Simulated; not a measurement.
# CrF6K2Na, PBE: a self-consistent calculation at fixed positions

Program: an electronic-structure code (development build), plane waves with its own PAW datasets. The cell is strained, with displaced atoms. It was generated, and needn't be a real material.

## Input

Lengths are in Å, energies in eV and positions fractional. Keys for the starting density, mixing and convergence are left out.

```yaml
crystal:
  lattice:
    - [-0.035834, 4.123785, 4.152882]
    - [4.256772, -0.067319, 4.184367]
    - [4.198763, 4.09726, -0.009309]
  atoms:
    - { symbol: Cr, position: [0.018364, 0.939624, 0.984475] }
    - { symbol: F, position: [0.766396, 0.179627, 0.276193] }
    - { symbol: F, position: [0.246818, 0.780458, 0.171186] }
    - { symbol: F, position: [0.257922, 0.770866, 0.773873] }
    - { symbol: F, position: [0.787227, 0.272524, 0.788456] }
    - { symbol: F, position: [0.169917, 0.286329, 0.812695] }
    - { symbol: F, position: [0.76103, 0.711245, 0.30273] }
    - { symbol: K, position: [0.27741, 0.273877, 0.275304] }
    - { symbol: K, position: [0.760359, 0.714166, 0.8155] }
    - { symbol: Na, position: [0.550631, 0.467547, 0.435265] }
kpoints:
  mp_grid: { grid: [4, 4, 4], shift: [0.0, 0.0, 0.5] }
magnetization:
  spin_polarized: false
scf:
  occupations: { method: fermi_dirac }
  lower_state_search: "off"
hamiltonian:
  pseudopotentials: { kind: paw }
  xc: pbe
basis:
  ecutwfc: 420
```

## Result

- Free energy: -12796.2927 eV per cell, -1279.6293 eV per atom (its zero depends on the PAW datasets)
- Energy extrapolated to zero smearing: -12796.1012 eV per cell
- Valence electrons: 83
- k-points at the start of the run: 32
- Spin: not polarised

Electrons near each atom are the smooth valence density's integral over a sphere (radii in Å: Cr 1.40, F 0.96, K 1.40, Na 1.40). The spheres may overlap, only waves up to 11 Å⁻¹ are summed, and the values aren't ionic charges.

| Atom | Electrons |
|---|---|
| Cr 1 | 14.92 |
| F 2 | 6.72 |
| F 3 | 6.78 |
| F 4 | 6.82 |
| F 5 | 6.71 |
| F 6 | 6.68 |
| F 7 | 6.70 |
| K 8 | 7.83 |
| K 9 | 7.86 |
| Na 10 | 8.78 |

Long-wave Fourier components of the smooth valence density, as its integral over the cell times exp(-iG·r), in electrons:

| h k l | d, Å | Re | Im |
|---|---|---|---|
| 0 1 0 | 4.895 | 1.44 | 2.87 |
| 1 0 0 | 4.846 | 8.94 | 1.94 |
| 0 0 1 | 4.806 | 10.9 | -2.02 |
| 1 1 1 | 4.791 | 14.0 | -0.03 |
| 0 1 1 | 4.245 | 14.6 | 7.74 |
| 1 1 0 | 4.173 | 17.3 | -2.16 |
| 1 0 1 | 4.143 | 19.8 | 0.55 |
| 1 -1 0 | 2.999 | 12.1 | -5.52 |
| 1 2 1 | 2.983 | 11.0 | 3.91 |
| 1 0 -1 | 2.968 | 14.3 | -13.8 |
| 0 1 -1 | 2.955 | 14.6 | 6.53 |
| 1 1 2 | 2.932 | 13.1 | -0.33 |
| 2 1 1 | 2.926 | 15.4 | -2.67 |
| 0 2 1 | 2.572 | -9.75 | 2.88 |

This state isn't known to be the ground state.
